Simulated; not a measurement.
# W7Mo, PBE: a self-consistent calculation at fixed positions

Program: an electronic-structure code (development build), plane waves with its own PAW datasets. The cell is a crystal's, with a point defect. It was generated, and needn't be a real material.

## Input

Lengths are in Å, energies in eV and positions fractional. Keys for the starting density, mixing and convergence are left out.

```yaml
crystal:
  lattice:
    - [-3.044791, 3.083744, 2.991658]
    - [3.213513, 0.00401, 3.15637]
    - [3.14044, 3.267023, -3.079287]
  atoms:
    - { symbol: W, position: [0.975832, 0.950416, 0.972597] }
    - { symbol: W, position: [0.441966, 0.003574, 0.983481] }
    - { symbol: W, position: [0.503729, 0.002047, 0.485666] }
    - { symbol: W, position: [0.279853, 0.441317, 0.23424] }
    - { symbol: W, position: [0.992628, 0.998307, 0.498429] }
    - { symbol: Mo, position: [0.765574, 0.495491, 0.272812] }
    - { symbol: W, position: [0.755203, 0.44857, 0.762388] }
    - { symbol: W, position: [0.235675, 0.456881, 0.686422] }
kpoints:
  mp_grid: { grid: [4, 4, 4], shift: [0.0, 0.5, 0.0] }
magnetization:
  spin_polarized: false
scf:
  occupations: { method: fermi_dirac }
  lower_state_search: "off"
hamiltonian:
  pseudopotentials: { kind: paw }
  xc: pbe
basis:
  ecutwfc: 420
```

## Result

- Free energy: -77646.2218 eV per cell, -9705.7777 eV per atom (its zero depends on the PAW datasets)
- Energy extrapolated to zero smearing: -77646.1379 eV per cell
- Valence electrons: 112
- k-points at the start of the run: 32
- Spin: not polarised

Electrons near each atom are the smooth valence density's integral over a sphere (radii in Å: W 1.40, Mo 1.40). The spheres may overlap, only waves up to 11 Å⁻¹ are summed, and the values aren't ionic charges.

| Atom | Electrons |
|---|---|
| W 1 | 12.85 |
| W 2 | 12.80 |
| W 3 | 12.90 |
| W 4 | 12.87 |
| W 5 | 12.95 |
| Mo 6 | 13.04 |
| W 7 | 12.81 |
| W 8 | 12.95 |

Long-wave Fourier components of the smooth valence density, as its integral over the cell times exp(-iG·r), in electrons:

| h k l | d, Å | Re | Im |
|---|---|---|---|
| 0 0 1 | 5.223 | -4.19 | 1.03 |
| 1 0 0 | 5.021 | 0.96 | -1.12 |
| 0 1 0 | 4.504 | 0.89 | -7.23 |
| 1 0 -1 | 4.330 | 0.09 | -4.16 |
| 0 1 1 | 3.431 | 3.58 | 5.30 |
| 0 1 -1 | 3.391 | 1.45 | 0.34 |
| 1 -1 0 | 3.369 | 2.47 | -5.28 |
| 1 1 0 | 3.337 | -3.05 | 1.06 |
| 1 0 1 | 3.173 | -0.25 | 2.37 |
| 1 -1 -1 | 3.150 | 0.86 | -3.01 |
| 1 1 -1 | 3.093 | 0.75 | -4.08 |
| 1 0 -2 | 2.670 | 8.74 | -3.03 |
| 0 0 2 | 2.612 | 1.34 | 1.85 |
| 1 1 1 | 2.595 | 0.50 | 1.00 |

This state isn't known to be the ground state.
